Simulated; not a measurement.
# ZrCo3B2, r2SCAN with spin-orbit coupling: a self-consistent calculation at fixed positions

Program: an electronic-structure code (development build), plane waves with its own PAW datasets. The cell matches entry 1510632 of the Crystallography Open Database, at 1.045 times its volume per atom.

## Input

Lengths are in Å, energies in eV and positions fractional. Keys for the starting density, mixing and convergence are left out.

```yaml
crystal:
  lattice:
    - [2.467592, 4.273993, 0.0]
    - [-2.467592, 4.273993, 0.0]
    - [0.0, 0.0, 3.088169]
  atoms:
    - { symbol: Zr, position: [0.0, 0.0, 0.0] }
    - { symbol: Co, position: [0.5, 0.5, 0.5], spin: 3, spin_axis: [0.0, 0.0, 1.0] }
    - { symbol: Co, position: [0.5, 0.0, 0.5], spin: 3, spin_axis: [0.0, 0.0, 1.0] }
    - { symbol: Co, position: [0.0, 0.5, 0.5], spin: 3, spin_axis: [0.0, 0.0, 1.0] }
    - { symbol: B, position: [0.3333, 0.3334, 0.0] }
    - { symbol: B, position: [0.6666, 0.6667, 0.0] }
kpoints:
  mp_grid: { grid: [4, 4, 6], shift: [0.0, 0.0, 0.0] }
magnetization:
  noncollinear: true
  spin_orbit: true
scf:
  occupations: { method: fermi_dirac }
hamiltonian:
  pseudopotentials: { kind: paw_fr }
  xc: r2scan
basis:
  ecutwfc: 500
```

## Result

- Free energy: -19896.3132 eV per cell, -3316.0522 eV per atom (its zero depends on the PAW datasets)
- Energy extrapolated to zero smearing: -19896.2680 eV per cell
- Valence electrons: 69
- k-points at the start of the run: 40
- Spin: spinor wavefunctions, with every site's spin moment under 0.01 μB

Electrons near each atom are the smooth valence density's integral over a sphere (radii in Å: Zr 1.40, Co 1.39, B 1.15). The spheres may overlap, only waves up to 11 Å⁻¹ are summed, and the values aren't ionic charges.

| Atom | Electrons |
|---|---|
| Zr 1 | 9.87 |
| Co 2 | 17.43 |
| Co 3 | 17.43 |
| Co 4 | 17.43 |
| B 5 | 2.98 |
| B 6 | 2.98 |

Long-wave Fourier components of the smooth valence density, as its integral over the cell times exp(-iG·r), in electrons:

| h k l | d, Å | Re | Im |
|---|---|---|---|
| 0 1 0 | 4.274 | -8.42 | 0.00 |
| 1 0 0 | 4.274 | -8.42 | 0.00 |
| 1 1 0 | 4.274 | -8.42 | 0.00 |
| 0 0 1 | 3.088 | -29.6 | 0.00 |
| 0 1 1 | 2.503 | 15.0 | 0.00 |
| 0 1 -1 | 2.503 | 15.0 | 0.00 |
| 1 0 1 | 2.503 | 15.0 | 0.00 |
| 1 0 -1 | 2.503 | 15.0 | 0.00 |
| 1 1 1 | 2.503 | 15.0 | 0.00 |
| 1 1 -1 | 2.503 | 15.0 | 0.00 |
| 1 -1 0 | 2.468 | -4.96 | 0.00 |
| 1 2 0 | 2.468 | -4.96 | 0.00 |
| 2 1 0 | 2.468 | -4.96 | 0.00 |
| 0 2 0 | 2.137 | 33.2 | 0.00 |

This state isn't known to be the ground state.
